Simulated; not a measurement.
# Tm2CuO4, PBE: a self-consistent calculation at fixed positions

Program: an electronic-structure code (development build), plane waves with its own PAW datasets. The cell is a known structure type with other elements put in, then strained and with its atoms displaced. It was generated, and needn't be a real material.

## Input

Lengths are in Å, energies in eV and positions fractional. Keys for the starting density, mixing and convergence are left out.

```yaml
crystal:
  lattice:
    - [0.012688, 3.723899, 0.012026]
    - [3.690708, 0.012688, -0.002072]
    - [1.85484, 1.850053, -5.606694]
  atoms:
    - { symbol: Tm, position: [0.349339, 0.333354, 0.293358] }
    - { symbol: Tm, position: [0.639246, 0.625115, 0.705121] }
    - { symbol: Cu, position: [0.041048, 0.04962, 0.020098] }
    - { symbol: O, position: [0.746537, 0.198816, 0.535103] }
    - { symbol: O, position: [0.269792, 0.726736, 0.513381] }
    - { symbol: O, position: [0.5123, 0.000318, 0.019658] }
    - { symbol: O, position: [0.993051, 0.554771, 0.984694] }
kpoints:
  mp_grid: { grid: [5, 5, 3], shift: [0.0, 0.0, 0.0] }
magnetization:
  spin_polarized: true
scf:
  occupations: { method: fermi_dirac, width: 0.0105 }
hamiltonian:
  pseudopotentials: { kind: paw }
  xc: pbe
basis:
  ecutwfc: 420
```

## Result

- Free energy: -34723.2126 eV per cell, -4960.4589 eV per atom (its zero depends on the PAW datasets)
- Energy extrapolated to zero smearing: -34723.2111 eV per cell
- Valence electrons: 89
- k-points at the start of the run: 38
- Spin: collinear
- Total spin moment of the cell: about 4.0 μB

Electrons near each atom are the smooth valence density's integral over a sphere (radii in Å: Tm 1.40, Cu 1.40, O 0.95). The spheres may overlap, only waves up to 11 Å⁻¹ are summed, and the values aren't ionic charges. The spin moments are the program's own, from other spheres that don't overlap.

| Atom | Electrons | Spin moment, μB |
|---|---|---|
| Tm 1 | 21.03 | 1.76 |
| Tm 2 | 21.32 | 1.86 |
| Cu 3 | 19.84 | 0.02 |
| O 4 | 5.81 | 0.11 |
| O 5 | 5.81 | 0.13 |
| O 6 | 5.77 | 0.06 |
| O 7 | 5.73 | 0.05 |

Long-wave Fourier components of the smooth valence density, as its integral over the cell times exp(-iG·r), in electrons:

| h k l | d, Å | Re | Im |
|---|---|---|---|
| 0 0 1 | 5.612 | 6.14 | -0.67 |
| 1 0 0 | 3.541 | -6.80 | -4.08 |
| 1 0 1 | 3.527 | -5.87 | -4.93 |
| 0 1 1 | 3.507 | -6.32 | -8.72 |
| 0 1 0 | 3.505 | -4.79 | -5.60 |
| 0 0 2 | 2.806 | 4.53 | -6.59 |
| 1 0 -1 | 2.648 | 41.6 | -1.25 |
| 1 0 2 | 2.631 | 39.4 | -3.35 |
| 1 1 1 | 2.630 | 22.5 | -2.40 |
| 0 1 2 | 2.629 | 37.7 | -3.87 |
| 0 1 -1 | 2.626 | 39.1 | 2.62 |
| 1 -1 0 | 2.612 | 26.4 | -0.90 |
| 1 1 0 | 2.385 | 4.17 | -5.30 |
| 1 1 2 | 2.378 | 1.25 | -10.1 |

This state isn't known to be the ground state. An open f shell has many self-consistent states, and a run often ends in a higher one.
